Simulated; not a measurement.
# Cs2Br6Re, PBE: a self-consistent calculation at fixed positions

Program: an electronic-structure code (development build), plane waves with its own PAW datasets. The cell is a known structure type with other elements put in, at an estimated volume. It was generated, and needn't be a real material.

## Input

Lengths are in Å, energies in eV and positions fractional. Keys for the starting density, mixing and convergence are left out.

```yaml
crystal:
  lattice:
    - [0.0, 5.284814, 5.284814]
    - [5.284814, 0.0, 5.284814]
    - [5.284814, 5.284814, 0.0]
  atoms:
    - { symbol: Cs, position: [0.25, 0.25, 0.25] }
    - { symbol: Cs, position: [0.75, 0.75, 0.75] }
    - { symbol: Br, position: [0.7698, 0.2302, 0.2302] }
    - { symbol: Br, position: [0.2302, 0.7698, 0.2302] }
    - { symbol: Br, position: [0.2302, 0.7698, 0.7698] }
    - { symbol: Br, position: [0.7698, 0.2302, 0.7698] }
    - { symbol: Br, position: [0.2302, 0.2302, 0.7698] }
    - { symbol: Br, position: [0.7698, 0.7698, 0.2302] }
    - { symbol: Re, position: [0.0, 0.0, 0.0] }
kpoints:
  mp_grid: { grid: [3, 3, 3], shift: [0.0, 0.0, 0.0] }
magnetization:
  spin_polarized: false
scf:
  occupations: { method: fermi_dirac }
  lower_state_search: "off"
hamiltonian:
  pseudopotentials: { kind: paw }
  xc: pbe
basis:
  ecutwfc: 420
```

## Result

- Free energy: -38917.1681 eV per cell, -4324.1298 eV per atom (its zero depends on the PAW datasets)
- Energy extrapolated to zero smearing: -38917.0091 eV per cell
- Valence electrons: 75
- k-points at the start of the run: 4
- Spin: not polarised

Electrons near each atom are the smooth valence density's integral over a sphere (radii in Å: Cs 1.40, Br 1.40, Re 1.40). The spheres may overlap, only waves up to 11 Å⁻¹ are summed, and the values aren't ionic charges.

| Atom | Electrons |
|---|---|
| Cs 1 | 6.69 |
| Cs 2 | 6.69 |
| Br 3 | 6.18 |
| Br 4 | 6.18 |
| Br 5 | 6.18 |
| Br 6 | 6.18 |
| Br 7 | 6.18 |
| Br 8 | 6.18 |
| Re 9 | 13.80 |

Long-wave Fourier components of the smooth valence density, as its integral over the cell times exp(-iG·r), in electrons:

| h k l | d, Å | Re | Im |
|---|---|---|---|
| 0 0 1 | 6.102 | 16.9 | 0.00 |
| 0 1 0 | 6.102 | 16.9 | 0.00 |
| 1 0 0 | 6.102 | 16.9 | 0.00 |
| 1 1 1 | 6.102 | 16.9 | 0.00 |
| 0 1 1 | 5.285 | 10.8 | 0.00 |
| 1 0 1 | 5.285 | 10.8 | 0.00 |
| 1 1 0 | 5.285 | 10.8 | 0.00 |
| 0 1 -1 | 3.737 | 10.9 | 0.00 |
| 1 0 -1 | 3.737 | 10.9 | 0.00 |
| 1 1 2 | 3.737 | 10.9 | 0.00 |
| 1 2 1 | 3.737 | 10.9 | 0.00 |
| 1 -1 0 | 3.737 | 10.9 | 0.00 |
| 2 1 1 | 3.737 | 10.9 | 0.00 |
| 0 1 2 | 3.187 | 7.91 | 0.00 |

This state isn't known to be the ground state.
